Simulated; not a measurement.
# In2Er2, PBE: a self-consistent calculation at fixed positions

Program: an electronic-structure code (development build), plane waves with its own PAW datasets. The cell matches entry 2310306 of the Crystallography Open Database, at 0.993 times its volume per atom.

## Input

Lengths are in Å, energies in eV and positions fractional. Keys for the starting density, mixing and convergence are left out.

```yaml
crystal:
  lattice:
    - [3.73629773, 3.73629773, 0.0]
    - [3.73629773, -3.73629773, 0.0]
    - [0.0, 0.0, 3.73629773]
  atoms:
    - { symbol: In, position: [0.0, 0.5, 0.5] }
    - { symbol: In, position: [0.5, 0.0, 0.5] }
    - { symbol: Er, position: [0.0, 0.0, 0.0] }
    - { symbol: Er, position: [0.5, 0.5, 0.0] }
kpoints:
  mp_grid: { grid: [4, 4, 5], shift: [0.5, 0.5, 0.5] }
magnetization:
  spin_polarized: true
scf:
  occupations: { method: fermi_dirac, width: 0.0656 }
hamiltonian:
  pseudopotentials: { kind: paw }
  xc: pbe
basis:
  ecutwfc: 420
```

## Result

- Free energy: -35372.2059 eV per cell, -8843.0515 eV per atom (its zero depends on the PAW datasets)
- Energy extrapolated to zero smearing: -35372.1132 eV per cell
- Valence electrons: 70
- k-points at the start of the run: 40 (the crystal's symmetry wasn't imposed)
- Spin: collinear
- Total spin moment of the cell: about 5.0 μB

Electrons near each atom are the smooth valence density's integral over a sphere (radii in Å: In 1.40, Er 1.40). The spheres may overlap, only waves up to 11 Å⁻¹ are summed, and the values aren't ionic charges. The spin moments are the program's own, from other spheres that don't overlap.

| Atom | Electrons | Spin moment, μB |
|---|---|---|
| In 1 | 11.55 | -0.01 |
| In 2 | 11.55 | -0.01 |
| Er 3 | 19.94 | 2.48 |
| Er 4 | 19.94 | 2.48 |

Long-wave Fourier components of the smooth valence density, as its integral over the cell times exp(-iG·r), in electrons:

| h k l | d, Å | Re | Im |
|---|---|---|---|
| 1 1 0 | 3.736 | 14.8 | 0.00 |
| 0 0 1 | 3.736 | 14.8 | 0.00 |
| 1 -1 0 | 3.736 | 14.8 | 0.00 |
| 0 2 0 | 2.642 | 39.8 | 0.00 |
| 1 1 1 | 2.642 | 39.8 | 0.00 |
| 1 1 -1 | 2.642 | 39.8 | 0.00 |
| 1 -1 1 | 2.642 | 39.8 | 0.00 |
| 1 -1 -1 | 2.642 | 39.8 | 0.00 |
| 2 0 0 | 2.642 | 39.8 | 0.00 |
| 0 2 1 | 2.157 | 12.0 | 0.00 |
| 0 2 -1 | 2.157 | 12.0 | 0.00 |
| 2 0 1 | 2.157 | 12.0 | 0.00 |
| 2 0 -1 | 2.157 | 12.0 | 0.00 |
| 2 2 0 | 1.868 | 27.4 | 0.00 |

This state isn't known to be the ground state. An open f shell has many self-consistent states, and a run often ends in a higher one.
